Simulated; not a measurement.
# Tb4Pd4Er2, a composed functional: a self-consistent calculation at fixed positions

Program: an electronic-structure code (development build), plane waves with its own PAW datasets. The cell is a known structure type with other elements put in, then strained and with its atoms displaced. It was generated, and needn't be a real material.

## Input

Lengths are in Å, energies in eV and positions fractional. Keys for the starting density, mixing and convergence are left out.

```yaml
crystal:
  lattice:
    - [7.695416, -0.063376, -0.028613]
    - [-0.063376, 7.879882, -0.138244]
    - [-0.013617, -0.065789, 3.775992]
  atoms:
    - { symbol: Tb, position: [0.180364, 0.665244, 0.544906] }
    - { symbol: Tb, position: [0.32767, 0.146424, 0.462554] }
    - { symbol: Tb, position: [0.828908, 0.320157, 0.521217] }
    - { symbol: Tb, position: [0.656285, 0.831239, 0.563787] }
    - { symbol: Pd, position: [0.327902, 0.880653, 0.965295] }
    - { symbol: Pd, position: [0.139672, 0.38854, 0.961134] }
    - { symbol: Pd, position: [0.62784, 0.142578, 0.036062] }
    - { symbol: Pd, position: [0.860387, 0.596251, 0.073837] }
    - { symbol: Er, position: [0.97798, 0.010648, 0.003723] }
    - { symbol: Er, position: [0.524345, 0.503402, 0.980447] }
kpoints:
  mp_grid: { grid: [3, 3, 5], shift: [0.0, 0.0, 0.5] }
magnetization:
  spin_polarized: false
scf:
  occupations: { method: fermi_dirac }
  lower_state_search: "off"
hamiltonian:
  pseudopotentials: { kind: paw }
  xc:
    exchange: { pbe: { weight: 1.0, kappa: 0.96, mu: 0.2444 } }
    correlation: { pbe: { weight: 1.0, beta: 0.0521 } }
basis:
  ecutwfc: 420
```

## Result

- Free energy: -92193.9728 eV per cell, -9219.3973 eV per atom (its zero depends on the PAW datasets)
- Energy extrapolated to zero smearing: -92191.8148 eV per cell
- Valence electrons: 192
- k-points at the start of the run: 23
- Spin: not polarised

Electrons near each atom are the smooth valence density's integral over a sphere (radii in Å: Tb 1.40, Pd 1.40, Er 1.40). The spheres may overlap, only waves up to 11 Å⁻¹ are summed, and the values aren't ionic charges.

| Atom | Electrons |
|---|---|
| Tb 1 | 17.03 |
| Tb 2 | 16.97 |
| Tb 3 | 17.04 |
| Tb 4 | 16.93 |
| Pd 5 | 17.48 |
| Pd 6 | 17.37 |
| Pd 7 | 17.43 |
| Pd 8 | 17.40 |
| Er 9 | 20.11 |
| Er 10 | 20.13 |

Long-wave Fourier components of the smooth valence density, as its integral over the cell times exp(-iG·r), in electrons:

| h k l | d, Å | Re | Im |
|---|---|---|---|
| 0 1 0 | 7.875 | -1.16 | -3.30 |
| 1 0 0 | 7.694 | -0.20 | 1.82 |
| 1 -1 0 | 5.550 | -12.4 | -3.03 |
| 1 1 0 | 5.459 | -0.12 | -6.54 |
| 0 2 0 | 3.938 | 12.2 | -4.97 |
| 2 0 0 | 3.847 | -10.6 | -3.19 |
| 0 0 1 | 3.774 | 32.7 | 6.46 |
| 1 -2 0 | 3.529 | 3.65 | -1.98 |
| 1 2 0 | 3.482 | 5.62 | 0.81 |
| 2 -1 0 | 3.479 | -5.98 | 13.6 |
| 0 1 -1 | 3.451 | 3.65 | -1.34 |
| 2 1 0 | 3.435 | 3.37 | 4.82 |
| 1 0 -1 | 3.399 | -4.10 | 5.19 |
| 1 0 1 | 3.378 | 8.01 | 0.61 |

This state isn't known to be the ground state.
